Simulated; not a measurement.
# C8Sc6Ir2, r2SCAN +U: a self-consistent calculation at fixed positions

Program: an electronic-structure code (development build), plane waves with its own PAW datasets. The cell is a slab in vacuum. It was generated, and needn't be a real material.

## Input

Lengths are in Å, energies in eV and positions fractional. Keys for the starting density, mixing and convergence are left out.

```yaml
crystal:
  lattice:
    - [6.723959, 0.0, 0.0]
    - [0.573677, 5.559066, 0.0]
    - [0.0, 0.0, 17.468855]
  atoms:
    - { symbol: C, position: [0.509408, 0.093849, 0.219308] }
    - { symbol: C, position: [0.569478, 0.29357, 0.268892] }
    - { symbol: C, position: [0.802011, 0.113849, 0.058301] }
    - { symbol: C, position: [0.755132, 0.93094, 0.016722] }
    - { symbol: C, position: [0.916285, 0.5366, 0.15488] }
    - { symbol: C, position: [0.958077, 0.739951, 0.204912] }
    - { symbol: C, position: [0.415444, 0.687767, 0.130923] }
    - { symbol: C, position: [0.330334, 0.489099, 0.078149] }
    - { symbol: Sc, position: [0.846754, 0.145852, 0.194725] }
    - { symbol: Sc, position: [0.471415, 0.072921, 0.092671] }
    - { symbol: Sc, position: [0.640933, 0.675848, 0.22855] }
    - { symbol: Sc, position: [0.697791, 0.53941, 0.0518] }
    - { symbol: Sc, position: [0.092978, 0.816416, 0.074409] }
    - { symbol: Sc, position: [0.233287, 0.383646, 0.211436] }
    - { symbol: Ir, position: [0.252303, 0.886319, 0.219385] }
    - { symbol: Ir, position: [0.070827, 0.325355, 0.064593] }
kpoints:
  mp_grid: { grid: [3, 3, 1], shift: [0.0, 0.5, 0.0] }
magnetization:
  spin_polarized: false
scf:
  occupations: { method: fermi_dirac }
  lower_state_search: "off"
hamiltonian:
  pseudopotentials: { kind: paw }
  xc: r2scan
  hubbard:
    projectors: all-electron-ortho-atomic
    sites: [{ species: Ir, l: d, u_eff: 2.58 }]
basis:
  ecutwfc: 500
```

## Result

- Free energy: -38750.1266 eV per cell, -2421.8829 eV per atom (its zero depends on the PAW datasets)
- Energy extrapolated to zero smearing: -38749.9707 eV per cell
- Valence electrons: 132
- k-points at the start of the run: 5
- Spin: not polarised

Electrons near each atom are the smooth valence density's integral over a sphere (radii in Å: C 1.06, Sc 1.40, Ir 1.40). The spheres may overlap, only waves up to 11 Å⁻¹ are summed, and the values aren't ionic charges.

| Atom | Electrons |
|---|---|
| C 1 | 4.04 |
| C 2 | 3.78 |
| C 3 | 4.29 |
| C 4 | 4.11 |
| C 5 | 4.10 |
| C 6 | 4.00 |
| C 7 | 3.95 |
| C 8 | 3.90 |
| Sc 9 | 9.74 |
| Sc 10 | 9.80 |
| Sc 11 | 9.76 |
| Sc 12 | 9.64 |
| Sc 13 | 9.71 |
| Sc 14 | 9.66 |
| Ir 15 | 16.24 |
| Ir 16 | 16.28 |

Eigenvalues of the Hubbard occupation matrices (for one spin):

- Ir 15 5d: 0.62 0.81 0.83 0.86 0.90
- Ir 16 5d: 0.63 0.81 0.82 0.86 0.89

Long-wave Fourier components of the smooth valence density, as its integral over the cell times exp(-iG·r), in electrons:

| h k l | d, Å | Re | Im |
|---|---|---|---|
| 0 0 1 | 17.469 | 72.4 | -89.8 |
| 0 0 2 | 8.734 | -15.6 | -71.2 |
| 1 0 0 | 6.688 | 5.53 | -7.45 |
| 1 0 1 | 6.246 | 0.69 | -0.28 |
| 1 0 -1 | 6.246 | 19.5 | -2.06 |
| 0 0 3 | 5.823 | -20.0 | -9.46 |
| 0 1 0 | 5.559 | 1.57 | -1.06 |
| 1 0 2 | 5.310 | 3.92 | 0.92 |
| 1 0 -2 | 5.310 | 18.2 | 16.9 |
| 0 1 1 | 5.297 | 0.03 | -7.56 |
| 0 1 -1 | 5.297 | -4.19 | -0.31 |
| 0 1 2 | 4.690 | -9.46 | -7.84 |
| 0 1 -2 | 4.690 | -5.23 | -7.98 |
| 1 1 0 | 4.509 | -2.71 | -9.37 |

This state isn't known to be the ground state.
